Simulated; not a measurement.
# GdRu3B2, PBEsol: a self-consistent calculation at fixed positions

Program: an electronic-structure code (development build), plane waves with its own PAW datasets. The cell is a known structure type with other elements put in, at an estimated volume. It was generated, and needn't be a real material.

## Input

Lengths are in Å, energies in eV and positions fractional. Keys for the starting density, mixing and convergence are left out.

```yaml
crystal:
  lattice:
    - [5.56327759, 0.0, 0.0]
    - [-2.7816383, 4.81794471, 0.0]
    - [0.0, 0.0, 3.00717737]
  atoms:
    - { symbol: Gd, position: [0.0, 0.0, 0.0] }
    - { symbol: Ru, position: [0.5, 0.0, 0.5] }
    - { symbol: Ru, position: [0.5, 0.5, 0.5] }
    - { symbol: Ru, position: [0.0, 0.5, 0.5] }
    - { symbol: B, position: [0.3333, 0.6667, 0.0] }
    - { symbol: B, position: [0.6666, 0.3333, 0.0] }
kpoints:
  mp_grid: { grid: [4, 4, 6], shift: [0.0, 0.0, 0.0] }
magnetization:
  spin_polarized: false
scf:
  occupations: { method: fermi_dirac }
  lower_state_search: "off"
hamiltonian:
  pseudopotentials: { kind: paw }
  xc: pbesol
basis:
  ecutwfc: 420
```

## Result

- Free energy: -26978.6823 eV per cell, -4496.4470 eV per atom (its zero depends on the PAW datasets)
- Energy extrapolated to zero smearing: -26978.2807 eV per cell
- Valence electrons: 72
- k-points at the start of the run: 28
- Spin: not polarised

Electrons near each atom are the smooth valence density's integral over a sphere (radii in Å: Gd 1.40, Ru 1.40, B 1.15). The spheres may overlap, only waves up to 11 Å⁻¹ are summed, and the values aren't ionic charges.

| Atom | Electrons |
|---|---|
| Gd 1 | 15.95 |
| Ru 2 | 15.45 |
| Ru 3 | 15.45 |
| Ru 4 | 15.45 |
| B 5 | 3.11 |
| B 6 | 3.11 |

Long-wave Fourier components of the smooth valence density, as its integral over the cell times exp(-iG·r), in electrons:

| h k l | d, Å | Re | Im |
|---|---|---|---|
| 0 1 0 | 4.818 | -1.01 | 0.00 |
| 1 0 0 | 4.818 | -1.01 | 0.00 |
| 1 -1 0 | 4.818 | -1.01 | 0.00 |
| 0 0 1 | 3.007 | -15.7 | 0.00 |
| 1 1 0 | 2.782 | 3.09 | 0.00 |
| 1 -2 0 | 2.782 | 3.09 | 0.00 |
| 2 -1 0 | 2.782 | 3.09 | 0.00 |
| 0 1 1 | 2.551 | 16.1 | 0.00 |
| 0 1 -1 | 2.551 | 16.1 | 0.00 |
| 1 0 1 | 2.551 | 16.1 | 0.00 |
| 1 0 -1 | 2.551 | 16.1 | 0.00 |
| 1 -1 1 | 2.551 | 16.1 | 0.00 |
| 1 -1 -1 | 2.551 | 16.1 | 0.00 |
| 0 2 0 | 2.409 | 30.2 | 0.00 |

This state isn't known to be the ground state.
